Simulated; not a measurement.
# Ge2Ca2Mn2, PBE: a self-consistent calculation at fixed positions

Program: an electronic-structure code (development build), plane waves with its own PAW datasets. The cell matches entry 1539711 of the Crystallography Open Database, at 1.049 times its volume per atom.

## Input

Lengths are in Å, energies in eV and positions fractional. Keys for the starting density, mixing and convergence are left out.

```yaml
crystal:
  lattice:
    - [4.305068, 0.0, 0.0]
    - [0.0, 4.305068, 0.0]
    - [0.0, 0.0, 7.31262]
  atoms:
    - { symbol: Ge, position: [0.0, 0.5, 0.721] }
    - { symbol: Ge, position: [0.5, 0.0, 0.279] }
    - { symbol: Ca, position: [0.0, 0.5, 0.165] }
    - { symbol: Ca, position: [0.5, 0.0, 0.835] }
    - { symbol: Mn, position: [0.0, 0.0, 0.0] }
    - { symbol: Mn, position: [0.5, 0.5, 0.0] }
kpoints:
  mp_grid: { grid: [4, 4, 3], shift: [0.5, 0.5, 0.0] }
magnetization:
  spin_polarized: false
scf:
  occupations: { method: cold, width: 0.0466 }
  lower_state_search: "off"
hamiltonian:
  pseudopotentials: { kind: paw }
  xc: pbe
basis:
  ecutwfc: 420
```

## Result

- Free energy: -20015.2956 eV per cell, -3335.8826 eV per atom (its zero depends on the PAW datasets)
- Energy extrapolated to zero smearing: -20015.2959 eV per cell
- Valence electrons: 78
- k-points at the start of the run: 6
- Spin: not polarised

Electrons near each atom are the smooth valence density's integral over a sphere (radii in Å: Ge 1.40, Ca 1.40, Mn 1.40). The spheres may overlap, only waves up to 11 Å⁻¹ are summed, and the values aren't ionic charges.

| Atom | Electrons |
|---|---|
| Ge 1 | 12.62 |
| Ge 2 | 12.62 |
| Ca 3 | 9.00 |
| Ca 4 | 9.00 |
| Mn 5 | 14.54 |
| Mn 6 | 14.54 |

Long-wave Fourier components of the smooth valence density, as its integral over the cell times exp(-iG·r), in electrons:

| h k l | d, Å | Re | Im |
|---|---|---|---|
| 0 0 1 | 7.313 | 32.4 | 0.00 |
| 0 1 1 | 3.710 | 0.00 | -9.82 |
| 0 1 -1 | 3.710 | 0.00 | 9.82 |
| 1 0 1 | 3.710 | 0.00 | 9.82 |
| 1 0 -1 | 3.710 | 0.00 | -9.82 |
| 0 0 2 | 3.656 | -2.94 | 0.00 |
| 1 1 0 | 3.044 | -9.70 | 0.00 |
| 1 -1 0 | 3.044 | -9.70 | 0.00 |
| 1 1 1 | 2.810 | 17.8 | 0.00 |
| 1 1 -1 | 2.810 | 17.8 | 0.00 |
| 1 -1 1 | 2.810 | 17.8 | 0.00 |
| 1 -1 -1 | 2.810 | 17.8 | 0.00 |
| 0 1 2 | 2.787 | 0.00 | 15.9 |
| 0 1 -2 | 2.787 | 0.00 | -15.9 |

This state isn't known to be the ground state.
